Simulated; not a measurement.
# NiS, PBE: a self-consistent calculation at fixed positions

Program: an electronic-structure code (development build), plane waves with its own PAW datasets. The cell is a known structure type with other elements put in, at an estimated volume. It was generated, and needn't be a real material.

## Input

Lengths are in Å, energies in eV and positions fractional. Keys for the starting density, mixing and convergence are left out.

```yaml
crystal:
  lattice:
    - [0.0, 2.58679235, 2.58679235]
    - [2.58679235, 0.0, 2.58679235]
    - [2.58679235, 2.58679235, 0.0]
  atoms:
    - { symbol: Ni, position: [0.0, 0.0, 0.0], spin: 2.0 }
    - { symbol: S, position: [0.25, 0.25, 0.25] }
kpoints:
  mp_grid: { grid: [6, 6, 6], shift: [0.0, 0.0, 0.0] }
magnetization:
  spin_polarized: true
scf:
  occupations: { method: gaussian, width: 0.0115 }
hamiltonian:
  pseudopotentials: { kind: paw }
  xc: pbe
basis:
  ecutwfc: 420
```

## Result

- Free energy: -6742.4261 eV per cell, -3371.2131 eV per atom (its zero depends on the PAW datasets)
- Energy extrapolated to zero smearing: -6742.4260 eV per cell
- Valence electrons: 24
- k-points at the start of the run: 16
- Spin: collinear
- Total spin moment of the cell: about 0.0 μB

Electrons near each atom are the smooth valence density's integral over a sphere (radii in Å: Ni 1.38, S 1.32). The spheres may overlap, only waves up to 11 Å⁻¹ are summed, and the values aren't ionic charges. The spin moments are the program's own, from other spheres that don't overlap.

| Atom | Electrons | Spin moment, μB |
|---|---|---|
| Ni 1 | 17.77 | -0.02 |
| S 2 | 5.49 | 0.00 |

Long-wave Fourier components of the smooth valence density, as the integral over the cell of the density times exp(-iG·r), in electrons:

| h k l | d, Å | Re | Im |
|---|---|---|---|
| 0 0 1 | 2.987 | 13.5 | -2.55 |
| 0 1 0 | 2.987 | 13.5 | -2.55 |
| 1 0 0 | 2.987 | 13.5 | -2.55 |
| 1 1 1 | 2.987 | 13.5 | 2.55 |
| 0 1 1 | 2.587 | 10.6 | 0.00 |
| 1 0 1 | 2.587 | 10.6 | 0.00 |
| 1 1 0 | 2.587 | 10.6 | 0.00 |
| 0 1 -1 | 1.829 | 10.2 | 0.00 |
| 1 0 -1 | 1.829 | 10.2 | 0.00 |
| 1 1 2 | 1.829 | 10.2 | 0.00 |
| 1 2 1 | 1.829 | 10.2 | 0.00 |
| 1 -1 0 | 1.829 | 10.2 | 0.00 |
| 2 1 1 | 1.829 | 10.2 | 0.00 |
| 0 1 2 | 1.560 | 8.18 | 0.03 |

This state isn't known to be the ground state.
